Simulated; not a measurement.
# TlCaGe2S8K2, a composed functional: a self-consistent calculation at fixed positions

Program: an electronic-structure code (development build), plane waves with its own PAW datasets. The cell is a crystal's, with a point defect. It was generated, and needn't be a real material.

## Input

Lengths are in Å, energies in eV and positions fractional. Keys for the starting density, mixing and convergence are left out.

```yaml
crystal:
  lattice:
    - [6.365773, 0.051326, -0.129896]
    - [0.052706, 6.572015, -0.012986]
    - [-2.784827, -0.037153, 8.294898]
  atoms:
    - { symbol: Tl, position: [0.202984, 0.16331, 0.552981] }
    - { symbol: Ca, position: [0.816743, 0.624618, 0.473371] }
    - { symbol: Ge, position: [0.189404, 0.583419, 0.302333] }
    - { symbol: Ge, position: [0.767795, 0.093103, 0.698227] }
    - { symbol: S, position: [0.000393, 0.869609, 0.289754] }
    - { symbol: S, position: [0.010079, 0.362406, 0.731297] }
    - { symbol: S, position: [0.002216, 0.862758, 0.728186] }
    - { symbol: S, position: [0.950771, 0.370484, 0.279908] }
    - { symbol: S, position: [0.566826, 0.108258, 0.856187] }
    - { symbol: S, position: [0.41251, 0.623166, 0.179538] }
    - { symbol: S, position: [0.544448, 0.035157, 0.429824] }
    - { symbol: S, position: [0.447222, 0.534823, 0.601136] }
    - { symbol: K, position: [0.259616, 0.157063, 0.069773] }
    - { symbol: K, position: [0.726431, 0.632941, 0.920725] }
kpoints:
  mp_grid: { grid: [3, 3, 3], shift: [0.5, 0.5, 0.0] }
magnetization:
  spin_polarized: false
scf:
  occupations: { method: fermi_dirac, width: 0.0226 }
  lower_state_search: "off"
hamiltonian:
  pseudopotentials: { kind: paw }
  xc: { exchange: { slater: 0.24, pbe: 0.76 }, correlation: vwn5 }
basis:
  ecutwfc: 420
```

## Result

- Free energy: -32228.6191 eV per cell, -2302.0442 eV per atom (its zero depends on the PAW datasets)
- Energy extrapolated to zero smearing: -32228.6087 eV per cell
- Valence electrons: 117
- k-points at the start of the run: 14
- Spin: not polarised

Electrons near each atom are the smooth valence density's integral over a sphere (radii in Å: Tl 1.40, Ca 1.40, Ge 1.40, S 1.32, K 1.40). The spheres may overlap, only waves up to 11 Å⁻¹ are summed, and the values aren't ionic charges.

| Atom | Electrons |
|---|---|
| Tl 1 | 11.16 |
| Ca 2 | 8.54 |
| Ge 3 | 13.65 |
| Ge 4 | 13.49 |
| S 5 | 5.35 |
| S 6 | 5.34 |
| S 7 | 5.54 |
| S 8 | 5.55 |
| S 9 | 5.34 |
| S 10 | 5.45 |
| S 11 | 5.22 |
| S 12 | 5.21 |
| K 13 | 7.84 |
| K 14 | 7.87 |

Long-wave Fourier components of the smooth valence density, as its integral over the cell times exp(-iG·r), in electrons:

| h k l | d, Å | Re | Im |
|---|---|---|---|
| 0 0 1 | 8.236 | -21.2 | 3.24 |
| 0 1 0 | 6.571 | -1.30 | -4.36 |
| 1 0 0 | 5.993 | 12.2 | -1.73 |
| 1 0 -1 | 5.881 | 15.6 | 4.76 |
| 0 1 -1 | 5.145 | -14.6 | -17.6 |
| 0 1 1 | 5.128 | 15.0 | 20.8 |
| 1 1 0 | 4.459 | -10.3 | 6.82 |
| 1 1 -1 | 4.418 | -0.10 | -7.61 |
| 1 -1 0 | 4.397 | 4.07 | 4.92 |
| 1 -1 -1 | 4.348 | 2.76 | -11.0 |
| 1 0 1 | 4.216 | -30.8 | -1.40 |
| 0 0 2 | 4.118 | -11.1 | -1.34 |
| 1 0 -2 | 4.101 | -5.14 | -3.15 |
| 1 1 1 | 3.562 | 2.20 | -2.07 |

This state isn't known to be the ground state.
